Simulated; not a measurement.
# O6Ti2Tl2, PBE +U: a self-consistent calculation at fixed positions

Program: an electronic-structure code (development build), plane waves with its own PAW datasets. The cell is a known structure type with other elements put in, at an estimated volume. It was generated, and needn't be a real material.

## Input

Lengths are in Å, energies in eV and positions fractional. Keys for the starting density, mixing and convergence are left out.

```yaml
crystal:
  lattice:
    - [2.70956217, 4.69309767, 0.0]
    - [-2.70956217, 4.69309767, 0.0]
    - [-2.70956217, 1.56436226, 4.56926008]
  atoms:
    - { symbol: O, position: [0.665, 0.085, 0.75] }
    - { symbol: O, position: [0.25, 0.915, 0.75] }
    - { symbol: O, position: [0.835, 0.5, 0.75] }
    - { symbol: O, position: [0.75, 0.085, 0.25] }
    - { symbol: O, position: [0.335, 0.915, 0.25] }
    - { symbol: O, position: [0.165, 0.5, 0.25] }
    - { symbol: Ti, position: [0.0, 0.0, 0.0] }
    - { symbol: Ti, position: [0.5, 0.0, 0.5] }
    - { symbol: Tl, position: [0.25, 0.5, 0.75] }
    - { symbol: Tl, position: [0.75, 0.5, 0.25] }
kpoints:
  mp_grid: { grid: [4, 5, 4], shift: [0.0, 0.0, 0.5] }
magnetization:
  spin_polarized: true
  magnetic_field: 62.17
scf:
  occupations: { method: fermi_dirac }
hamiltonian:
  pseudopotentials: { kind: paw }
  xc: pbe
  hubbard:
    projectors: all-electron-ortho-atomic
    sites: [{ species: Ti, l: d, u_eff: 2.38 }]
basis:
  ecutwfc: 420
```

## Result

- Free energy: -31292.0868 eV per cell, -3129.2087 eV per atom (its zero depends on the PAW datasets)
- Energy extrapolated to zero smearing: -31292.0187 eV per cell
- Valence electrons: 86
- k-points at the start of the run: 40
- Spin: collinear, with every site's spin moment under 0.01 μB

Electrons near each atom are the smooth valence density's integral over a sphere (radii in Å: O 0.95, Ti 1.40, Tl 1.40). The spheres may overlap, only waves up to 11 Å⁻¹ are summed, and the values aren't ionic charges.

| Atom | Electrons |
|---|---|
| O 1 | 5.70 |
| O 2 | 5.70 |
| O 3 | 5.70 |
| O 4 | 5.70 |
| O 5 | 5.70 |
| O 6 | 5.70 |
| Ti 7 | 11.66 |
| Ti 8 | 11.66 |
| Tl 9 | 11.31 |
| Tl 10 | 11.31 |

Long-wave Fourier components of the smooth valence density, as its integral over the cell times exp(-iG·r), in electrons:

| h k l | d, Å | Re | Im |
|---|---|---|---|
| 0 1 0 | 3.872 | 6.95 | 0.00 |
| 1 0 -1 | 3.872 | 6.95 | 0.00 |
| 1 1 1 | 3.872 | 6.95 | 0.00 |
| 1 1 -1 | 2.768 | 19.8 | 0.00 |
| 0 1 2 | 2.768 | 19.8 | 0.00 |
| 1 0 1 | 2.768 | 19.8 | 0.00 |
| 1 2 1 | 2.710 | 15.1 | 0.00 |
| 1 -1 -1 | 2.710 | 15.1 | 0.00 |
| 2 1 0 | 2.710 | 15.1 | 0.00 |
| 1 2 0 | 2.331 | 13.8 | 0.00 |
| 1 -1 0 | 2.331 | -13.8 | 0.00 |
| 1 -1 -2 | 2.331 | 13.8 | 0.00 |
| 2 1 -1 | 2.331 | -13.8 | 0.00 |
| 1 2 2 | 2.331 | -13.8 | 0.00 |

This state isn't known to be the ground state.
